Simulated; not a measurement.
# Cu2W2O8, PBE +U: a self-consistent calculation at fixed positions

Program: an electronic-structure code (development build), plane waves with its own PAW datasets. The cell is strained, with displaced atoms. It was generated, and needn't be a real material.

## Input

Lengths are in Å, energies in eV and positions fractional. Keys for the starting density, mixing and convergence are left out.

```yaml
crystal:
  lattice:
    - [4.745585, 0.022442, 0.034002]
    - [0.575131, 5.864581, 0.008945]
    - [-0.093631, -0.101238, 4.904821]
  atoms:
    - { symbol: Cu, position: [0.500531, 0.660948, 0.250254] }
    - { symbol: Cu, position: [0.503879, 0.337796, 0.75958] }
    - { symbol: W, position: [0.018207, 0.181703, 0.244427] }
    - { symbol: W, position: [0.986585, 0.827569, 0.741133] }
    - { symbol: O, position: [0.245513, 0.357927, 0.41823] }
    - { symbol: O, position: [0.749399, 0.645418, 0.575509] }
    - { symbol: O, position: [0.220931, 0.898592, 0.43536] }
    - { symbol: O, position: [0.786758, 0.116198, 0.572425] }
    - { symbol: O, position: [0.733431, 0.391483, 0.096436] }
    - { symbol: O, position: [0.256507, 0.615667, 0.903093] }
    - { symbol: O, position: [0.775761, 0.903728, 0.055008] }
    - { symbol: O, position: [0.227082, 0.096939, 0.940464] }
kpoints:
  mp_grid: { grid: [4, 3, 4], shift: [0.0, 0.0, 0.5] }
magnetization:
  spin_polarized: true
scf:
  occupations: { method: fermi_dirac }
hamiltonian:
  pseudopotentials: { kind: paw }
  xc: pbe
  hubbard:
    projectors: all-electron-ortho-atomic
    sites:
      - { species: Cu, l: d, u_eff: 5.68 }
      - { species: W, l: d, u_eff: 2.63 }
basis:
  ecutwfc: 420
```

## Result

- Free energy: -38550.5628 eV per cell, -3212.5469 eV per atom (its zero depends on the PAW datasets)
- Energy extrapolated to zero smearing: -38550.5625 eV per cell
- Valence electrons: 114
- k-points at the start of the run: 24
- Spin: collinear
- Total spin moment of the cell: about 0.0 μB

Electrons near each atom are the smooth valence density's integral over a sphere (radii in Å: Cu 1.40, W 1.40, O 0.95). The spheres may overlap, only waves up to 11 Å⁻¹ are summed, and the values aren't ionic charges. The spin moments are the program's own, from other spheres that don't overlap.

| Atom | Electrons | Spin moment, μB |
|---|---|---|
| Cu 1 | 18.64 | 0.70 |
| Cu 2 | 18.60 | -0.70 |
| W 3 | 13.40 | 0.00 |
| W 4 | 13.36 | 0.00 |
| O 5 | 5.77 | -0.04 |
| O 6 | 5.75 | 0.04 |
| O 7 | 5.78 | 0.04 |
| O 8 | 5.77 | -0.04 |
| O 9 | 5.75 | 0.00 |
| O 10 | 5.74 | 0.00 |
| O 11 | 5.73 | -0.01 |
| O 12 | 5.77 | 0.00 |

Long-wave Fourier components of the smooth valence density, as its integral over the cell times exp(-iG·r), in electrons:

| h k l | d, Å | Re | Im |
|---|---|---|---|
| 0 1 0 | 5.861 | -5.92 | -0.50 |
| 0 0 1 | 4.905 | 0.45 | 0.18 |
| 1 0 0 | 4.721 | -9.93 | 0.10 |
| 1 1 0 | 3.875 | 25.6 | -0.92 |
| 0 1 -1 | 3.799 | -8.92 | -2.19 |
| 0 1 1 | 3.726 | 7.50 | -0.29 |
| 1 -1 0 | 3.506 | 28.6 | -0.41 |
| 1 0 -1 | 3.418 | -0.51 | -0.25 |
| 1 0 1 | 3.385 | -3.74 | 0.29 |
| 1 1 -1 | 3.072 | 40.4 | -0.31 |
| 1 1 1 | 3.010 | -36.3 | 2.05 |
| 0 2 0 | 2.930 | -16.9 | 0.18 |
| 1 -1 1 | 2.858 | 32.4 | -1.09 |
| 1 -1 -1 | 2.846 | -33.5 | 0.23 |

This state isn't known to be the ground state.
